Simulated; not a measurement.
# Ni3Cr, r2SCAN: a self-consistent calculation at fixed positions

Program: an electronic-structure code (development build), plane waves with its own PAW datasets. The cell is a known structure type with other elements put in, at an estimated volume. It was generated, and needn't be a real material.

## Input

Lengths are in Å, energies in eV and positions fractional. Keys for the starting density, mixing and convergence are left out.

```yaml
crystal:
  lattice:
    - [0.0, 3.556203, 0.0]
    - [3.556203, 0.0, 0.0]
    - [1.778101, 1.778101, -3.626523]
  atoms:
    - { symbol: Ni, position: [0.75, 0.25, 0.5] }
    - { symbol: Ni, position: [0.25, 0.75, 0.5] }
    - { symbol: Ni, position: [0.5, 0.5, 0.0] }
    - { symbol: Cr, position: [0.0, 0.0, 0.0] }
kpoints:
  mp_grid: { grid: [6, 6, 5], shift: [0.0, 0.0, 0.5] }
magnetization:
  spin_polarized: false
scf:
  occupations: { method: fermi_dirac }
  lower_state_search: "off"
hamiltonian:
  pseudopotentials: { kind: paw }
  xc: r2scan
basis:
  ecutwfc: 500
```

## Result

- Free energy: -20917.9378 eV per cell, -5229.4845 eV per atom (its zero depends on the PAW datasets)
- Energy extrapolated to zero smearing: -20917.8546 eV per cell
- Valence electrons: 68
- k-points at the start of the run: 55
- Spin: not polarised

Electrons near each atom are the smooth valence density's integral over a sphere (radii in Å: Ni 1.38, Cr 1.40). The spheres may overlap, only waves up to 11 Å⁻¹ are summed, and the values aren't ionic charges.

| Atom | Electrons |
|---|---|
| Ni 1 | 17.96 |
| Ni 2 | 17.96 |
| Ni 3 | 17.98 |
| Cr 4 | 13.60 |

Long-wave Fourier components of the smooth valence density, as its integral over the cell times exp(-iG·r), in electrons:

| h k l | d, Å | Re | Im |
|---|---|---|---|
| 0 0 1 | 3.627 | -4.29 | 0.00 |
| 0 1 1 | 3.193 | -4.31 | 0.00 |
| 1 0 1 | 3.193 | -4.31 | 0.00 |
| 0 1 0 | 3.193 | -4.31 | 0.00 |
| 1 0 0 | 3.193 | -4.31 | 0.00 |
| 1 1 1 | 2.515 | -4.22 | 0.00 |
| 1 -1 0 | 2.515 | -4.22 | 0.00 |
| 1 1 0 | 2.066 | 38.9 | 0.00 |
| 1 1 2 | 2.066 | 38.9 | 0.00 |
| 1 -1 1 | 2.066 | 38.9 | 0.00 |
| 1 -1 -1 | 2.066 | 38.9 | 0.00 |
| 0 1 2 | 1.999 | -3.93 | 0.00 |
| 0 1 -1 | 1.999 | -3.93 | 0.00 |
| 1 0 2 | 1.999 | -3.93 | 0.00 |

This state isn't known to be the ground state.
